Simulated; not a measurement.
# TiRb2Cl6, PBE: a self-consistent calculation at fixed positions

Program: an electronic-structure code (development build), plane waves with its own PAW datasets. The cell is strained, with displaced atoms. It was generated, and needn't be a real material.

## Input

Lengths are in Å, energies in eV and positions fractional. Keys for the starting density, mixing and convergence are left out.

```yaml
crystal:
  lattice:
    - [0.040712, 5.014794, 4.996763]
    - [5.199452, -0.092304, 5.129779]
    - [5.077418, 5.025776, 0.02973]
  atoms:
    - { symbol: Ti, position: [0.968247, 0.982837, 0.024306] }
    - { symbol: Rb, position: [0.267557, 0.291728, 0.196957] }
    - { symbol: Rb, position: [0.738689, 0.776918, 0.726963] }
    - { symbol: Cl, position: [0.766018, 0.246365, 0.207609] }
    - { symbol: Cl, position: [0.179837, 0.818065, 0.268621] }
    - { symbol: Cl, position: [0.224344, 0.767005, 0.814525] }
    - { symbol: Cl, position: [0.756793, 0.253682, 0.750763] }
    - { symbol: Cl, position: [0.248431, 0.184246, 0.78516] }
    - { symbol: Cl, position: [0.78673, 0.72485, 0.284051] }
kpoints:
  mp_grid: { grid: [3, 3, 3], shift: [0.5, 0.5, 0.5] }
magnetization:
  spin_polarized: false
scf:
  occupations: { method: fermi_dirac }
  lower_state_search: "off"
hamiltonian:
  pseudopotentials: { kind: paw }
  xc: pbe
basis:
  ecutwfc: 420
```

## Result

- Free energy: -15526.9694 eV per cell, -1725.2188 eV per atom (its zero depends on the PAW datasets)
- Energy extrapolated to zero smearing: -15526.9693 eV per cell
- Valence electrons: 72
- k-points at the start of the run: 14
- Spin: not polarised

Electrons near each atom are the smooth valence density's integral over a sphere (radii in Å: Ti 1.40, Rb 1.40, Cl 1.28). The spheres may overlap, only waves up to 11 Å⁻¹ are summed, and the values aren't ionic charges.

| Atom | Electrons |
|---|---|
| Ti 1 | 11.17 |
| Rb 2 | 7.45 |
| Rb 3 | 7.45 |
| Cl 4 | 6.24 |
| Cl 5 | 6.25 |
| Cl 6 | 6.29 |
| Cl 7 | 6.20 |
| Cl 8 | 6.23 |
| Cl 9 | 6.25 |

Long-wave Fourier components of the smooth valence density, as its integral over the cell times exp(-iG·r), in electrons:

| h k l | d, Å | Re | Im |
|---|---|---|---|
| 0 1 0 | 5.996 | 14.0 | 0.96 |
| 1 1 1 | 5.853 | 16.3 | 1.02 |
| 0 0 1 | 5.809 | 14.4 | -1.41 |
| 1 0 0 | 5.790 | 14.3 | 2.38 |
| 0 1 1 | 5.116 | 7.82 | -1.90 |
| 1 0 1 | 5.065 | 7.30 | -7.90 |
| 1 1 0 | 5.046 | 8.16 | 3.62 |
| 1 2 1 | 3.651 | 9.84 | -3.69 |
| 1 -1 0 | 3.627 | 10.4 | -4.59 |
| 0 1 -1 | 3.611 | 9.06 | -4.91 |
| 1 1 2 | 3.572 | 10.4 | 2.66 |
| 2 1 1 | 3.539 | 9.67 | 2.49 |
| 1 0 -1 | 3.537 | 8.84 | 0.68 |
| 0 2 1 | 3.125 | 8.60 | 0.05 |

This state isn't known to be the ground state.
